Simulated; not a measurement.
# Al2S2O4Br6, r2SCAN: a self-consistent calculation at fixed positions

Program: an electronic-structure code (development build), plane waves with its own PAW datasets. The cell is a known structure type with other elements put in, at an estimated volume. It was generated, and needn't be a real material.

## Input

Lengths are in Å, energies in eV and positions fractional. Keys for the starting density, mixing and convergence are left out.

```yaml
crystal:
  lattice:
    - [6.533248, 0.0, 0.0]
    - [-2.558905, 7.327163, 0.0]
    - [-2.35973, -1.464565, 7.77068]
  atoms:
    - { symbol: Al, position: [0.29391, 0.80173, 0.15625] }
    - { symbol: Al, position: [0.70609, 0.19827, 0.84375] }
    - { symbol: S, position: [0.38633, 0.75372, 0.77283] }
    - { symbol: S, position: [0.61367, 0.24628, 0.22717] }
    - { symbol: O, position: [0.382, 0.7677, 0.9637] }
    - { symbol: O, position: [0.618, 0.2323, 0.0363] }
    - { symbol: O, position: [0.5814, 0.9379, 0.7692] }
    - { symbol: O, position: [0.4186, 0.0621, 0.2308] }
    - { symbol: Br, position: [0.46215, 0.67201, 0.35508] }
    - { symbol: Br, position: [0.53785, 0.32799, 0.64492] }
    - { symbol: Br, position: [0.91884, 0.71687, 0.08914] }
    - { symbol: Br, position: [0.08116, 0.28313, 0.91086] }
    - { symbol: Br, position: [0.07711, 0.79712, 0.63785] }
    - { symbol: Br, position: [0.92289, 0.20288, 0.36215] }
kpoints:
  mp_grid: { grid: [3, 3, 3], shift: [0.0, 0.0, 0.5] }
magnetization:
  spin_polarized: false
scf:
  occupations: { method: fermi_dirac }
  lower_state_search: "off"
hamiltonian:
  pseudopotentials: { kind: paw }
  xc: r2scan
basis:
  ecutwfc: 500
```

## Result

- Free energy: -21930.5513 eV per cell, -1566.4679 eV per atom (its zero depends on the PAW datasets)
- Energy extrapolated to zero smearing: -21930.5513 eV per cell
- Valence electrons: 84
- k-points at the start of the run: 14
- Spin: not polarised

Electrons near each atom are the smooth valence density's integral over a sphere (radii in Å: Al 1.40, S 1.32, O 0.95, Br 1.40). The spheres may overlap, only waves up to 11 Å⁻¹ are summed, and the values aren't ionic charges.

| Atom | Electrons |
|---|---|
| Al 1 | 2.91 |
| Al 2 | 2.91 |
| S 3 | 6.73 |
| S 4 | 6.73 |
| O 5 | 5.88 |
| O 6 | 5.88 |
| O 7 | 5.86 |
| O 8 | 5.86 |
| Br 9 | 6.19 |
| Br 10 | 6.19 |
| Br 11 | 6.19 |
| Br 12 | 6.19 |
| Br 13 | 6.15 |
| Br 14 | 6.15 |

Long-wave Fourier components of the smooth valence density, as its integral over the cell times exp(-iG·r), in electrons:

| h k l | d, Å | Re | Im |
|---|---|---|---|
| 0 0 1 | 7.771 | 11.5 | 0.00 |
| 0 1 0 | 7.200 | 8.65 | 0.00 |
| 0 1 -1 | 5.849 | 9.51 | 0.00 |
| 1 0 0 | 5.824 | -17.0 | 0.00 |
| 1 -1 0 | 5.655 | -20.6 | 0.00 |
| 1 0 -1 | 5.635 | -5.95 | 0.00 |
| 1 -1 -1 | 5.006 | -2.76 | 0.00 |
| 0 1 1 | 4.853 | -4.97 | 0.00 |
| 1 -1 1 | 4.234 | -14.1 | 0.00 |
| 1 0 1 | 4.062 | 0.54 | 0.00 |
| 1 1 -1 | 4.027 | -4.71 | 0.00 |
| 0 0 2 | 3.885 | -7.75 | 0.00 |
| 1 1 0 | 3.885 | 7.48 | 0.00 |
| 1 0 -2 | 3.874 | 7.68 | 0.00 |

This state isn't known to be the ground state.
